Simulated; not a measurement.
# Al2H6, a composed functional: a self-consistent calculation at fixed positions

Program: an electronic-structure code (development build), plane waves with its own PAW datasets. The cell is strained, with displaced atoms. It was generated, and needn't be a real material.

## Input

Lengths are in Å, energies in eV and positions fractional. Keys for the starting density, mixing and convergence are left out.

```yaml
crystal:
  lattice:
    - [2.31772, 3.860282, -0.001797]
    - [-2.258811, 3.826271, -0.019032]
    - [-0.00437, -2.572836, 4.02363]
  atoms:
    - { symbol: Al, position: [0.962802, 0.031816, 0.985072] }
    - { symbol: Al, position: [0.518524, 0.470105, 0.539757] }
    - { symbol: H, position: [0.905505, 0.627683, 0.77663] }
    - { symbol: H, position: [0.261342, 0.8848, 0.797928] }
    - { symbol: H, position: [0.597201, 0.237743, 0.744913] }
    - { symbol: H, position: [0.058313, 0.373671, 0.231079] }
    - { symbol: H, position: [0.775269, 0.110767, 0.251648] }
    - { symbol: H, position: [0.370318, 0.787273, 0.255494] }
kpoints:
  mp_grid: { grid: [5, 5, 5], shift: [0.0, 0.0, 0.5] }
magnetization:
  spin_polarized: false
scf:
  occupations: { method: methfessel_paxton, width: 0.1074 }
  lower_state_search: "off"
hamiltonian:
  pseudopotentials: { kind: paw }
  xc: { exchange: { b88: 0.16, rpbe: 0.84 }, correlation: pbesol }
basis:
  ecutwfc: 420
```

## Result

- Free energy: -1180.3770 eV per cell, -147.5471 eV per atom (its zero depends on the PAW datasets)
- Energy extrapolated to zero smearing: -1180.3770 eV per cell
- Valence electrons: 12
- k-points at the start of the run: 63
- Spin: not polarised

Electrons near each atom are the smooth valence density's integral over a sphere (radii in Å: Al 1.40, H 0.66). The spheres may overlap, only waves up to 11 Å⁻¹ are summed, and the values aren't ionic charges.

| Atom | Electrons |
|---|---|
| Al 1 | 2.71 |
| Al 2 | 2.10 |
| H 3 | 0.73 |
| H 4 | 0.74 |
| H 5 | 0.81 |
| H 6 | 0.75 |
| H 7 | 0.73 |
| H 8 | 0.67 |

Long-wave Fourier components of the smooth valence density, as its integral over the cell times exp(-iG·r), in electrons:

| h k l | d, Å | Re | Im |
|---|---|---|---|
| 0 0 1 | 4.017 | 0.53 | 0.22 |
| 1 0 0 | 3.765 | 0.35 | 0.33 |
| 0 1 0 | 3.706 | 0.41 | -0.29 |
| 1 1 -1 | 3.667 | 0.73 | -0.27 |
| 1 0 -1 | 3.303 | 1.70 | 0.34 |
| 0 1 -1 | 3.292 | 1.75 | 0.41 |
| 1 1 0 | 3.232 | 1.62 | -0.27 |
| 1 0 1 | 2.402 | 0.10 | -0.55 |
| 1 1 -2 | 2.377 | -0.54 | -0.07 |
| 0 1 1 | 2.375 | -0.46 | -0.01 |
| 1 -1 0 | 2.288 | -1.96 | -0.16 |
| 2 1 -1 | 2.250 | -1.60 | -0.07 |
| 1 2 -1 | 2.221 | -1.50 | -0.16 |
| 0 1 -2 | 2.059 | 0.37 | -0.02 |

This state isn't known to be the ground state.
